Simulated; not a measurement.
# Tl2HgGeCr4, PBEsol with spin-orbit coupling: a self-consistent calculation at fixed positions

Program: an electronic-structure code (development build), plane waves with its own PAW datasets. The cell is a known structure type with other elements put in, then strained and with its atoms displaced. It was generated, and needn't be a real material.

## Input

Lengths are in Å, energies in eV and positions fractional. Keys for the starting density, mixing and convergence are left out.

```yaml
crystal:
  lattice:
    - [-3.650528, 3.549146, 3.061983]
    - [3.535691, -3.579868, 2.962532]
    - [3.58145, 3.51079, -3.098306]
  atoms:
    - { symbol: Tl, position: [0.502268, 0.014459, 0.529642] }
    - { symbol: Tl, position: [0.992426, 0.508012, 0.492682] }
    - { symbol: Hg, position: [0.486072, 0.499262, 0.024955] }
    - { symbol: Ge, position: [0.00044, 0.02071, 0.998709] }
    - { symbol: Cr, position: [0.397316, 0.40613, 0.357671] }
    - { symbol: Cr, position: [0.620649, 0.943282, 0.003411] }
    - { symbol: Cr, position: [0.070174, 0.065862, 0.652918] }
    - { symbol: Cr, position: [0.937006, 0.604454, 0.993766] }
kpoints:
  mp_grid: { grid: [4, 4, 4], shift: [0.0, 0.0, 0.0] }
magnetization:
  noncollinear: true
  spin_orbit: true
scf:
  occupations: { method: methfessel_paxton, width: 0.0998 }
hamiltonian:
  pseudopotentials: { kind: paw_fr }
  xc: pbesol
basis:
  ecutwfc: 420
```

## Result

- Free energy: -54007.2269 eV per cell, -6750.9034 eV per atom (its zero depends on the PAW datasets)
- Energy extrapolated to zero smearing: -54007.2285 eV per cell
- Valence electrons: 116
- k-points at the start of the run: 36
- Spin: spinor wavefunctions, with every site's spin moment under 0.01 μB

Electrons near each atom are the smooth valence density's integral over a sphere (radii in Å: Tl 1.40, Hg 1.40, Ge 1.40, Cr 1.40). The spheres may overlap, only waves up to 11 Å⁻¹ are summed, and the values aren't ionic charges.

| Atom | Electrons |
|---|---|
| Tl 1 | 11.39 |
| Tl 2 | 11.39 |
| Hg 3 | 19.12 |
| Ge 4 | 13.94 |
| Cr 5 | 13.46 |
| Cr 6 | 13.49 |
| Cr 7 | 13.39 |
| Cr 8 | 13.17 |

Long-wave Fourier components of the smooth valence density, as its integral over the cell times exp(-iG·r), in electrons:

| h k l | d, Å | Re | Im |
|---|---|---|---|
| 1 -1 0 | 5.060 | 21.1 | 1.83 |
| 0 0 1 | 4.961 | 17.9 | -0.41 |
| 1 0 -1 | 4.685 | -0.58 | 0.87 |
| 0 1 -1 | 4.606 | -1.18 | -3.86 |
| 1 0 0 | 4.557 | -0.79 | -0.31 |
| 0 1 0 | 4.511 | -1.76 | -1.98 |
| 1 -1 -1 | 3.556 | 17.0 | 6.96 |
| 1 -1 1 | 3.529 | 19.9 | 1.11 |
| 1 1 -1 | 3.010 | -0.18 | 4.07 |
| 2 -1 -1 | 2.862 | -4.82 | -27.4 |
| 1 0 -2 | 2.837 | -2.25 | 18.6 |
| 2 -1 0 | 2.825 | -4.90 | -28.7 |
| 0 1 -2 | 2.813 | -3.14 | 24.4 |
| 1 -2 1 | 2.808 | -3.94 | 27.8 |

A later search on this cell and these settings reached a lower state, so the state above isn't the ground state.
